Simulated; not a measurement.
# Mg2Hf, PBE: a self-consistent calculation at fixed positions

Program: an electronic-structure code (development build), plane waves with its own PAW datasets. The cell is a known structure type with other elements put in, then strained and with its atoms displaced. It was generated, and needn't be a real material.

## Input

Lengths are in Å, energies in eV and positions fractional. Keys for the starting density, mixing and convergence are left out.

```yaml
crystal:
  lattice:
    - [-2.173529, 2.158774, 2.741559]
    - [2.058858, -2.256508, 2.728296]
    - [2.187553, 2.270533, -2.818095]
  atoms:
    - { symbol: Mg, position: [0.743274, 0.256657, 0.493065] }
    - { symbol: Mg, position: [0.261705, 0.734102, 0.499563] }
    - { symbol: Hf, position: [0.01553, 0.995617, 0.976296] }
kpoints:
  mp_grid: { grid: [5, 6, 6], shift: [0.0, 0.5, 0.0] }
magnetization:
  spin_polarized: false
scf:
  occupations: { method: fermi_dirac }
  lower_state_search: "off"
hamiltonian:
  pseudopotentials: { kind: paw }
  xc: pbe
basis:
  ecutwfc: 420
```

## Result

- Free energy: -19562.9834 eV per cell, -6520.9945 eV per atom (its zero depends on the PAW datasets)
- Energy extrapolated to zero smearing: -19562.9512 eV per cell
- Valence electrons: 46
- k-points at the start of the run: 90
- Spin: not polarised

Electrons near each atom are the smooth valence density's integral over a sphere (radii in Å: Mg 1.40, Hf 1.40). The spheres may overlap, only waves up to 11 Å⁻¹ are summed, and the values aren't ionic charges.

| Atom | Electrons |
|---|---|
| Mg 1 | 9.68 |
| Mg 2 | 9.68 |
| Hf 3 | 24.47 |

Long-wave Fourier components of the smooth valence density, as its integral over the cell times exp(-iG·r), in electrons:

| h k l | d, Å | Re | Im |
|---|---|---|---|
| 0 1 -1 | 3.500 | 20.3 | -2.31 |
| 1 0 -1 | 3.422 | 18.8 | -4.62 |
| 1 0 0 | 3.382 | 17.7 | -1.81 |
| 0 1 0 | 3.285 | 17.3 | 0.48 |
| 0 0 1 | 3.072 | 3.11 | 2.29 |
| 1 -1 0 | 3.055 | 3.26 | -1.56 |
| 1 1 -1 | 2.732 | 2.38 | -3.41 |
| 1 -1 1 | 2.214 | 25.5 | 0.06 |
| 1 -1 -1 | 2.122 | 24.2 | -4.30 |
| 1 1 -2 | 2.099 | 23.8 | -5.04 |
| 2 0 -1 | 2.043 | 23.3 | -4.85 |
| 0 2 -1 | 2.030 | 23.8 | -0.77 |
| 1 1 0 | 1.988 | 23.5 | -0.70 |
| 0 1 -2 | 1.881 | 9.62 | -2.99 |

This state isn't known to be the ground state.
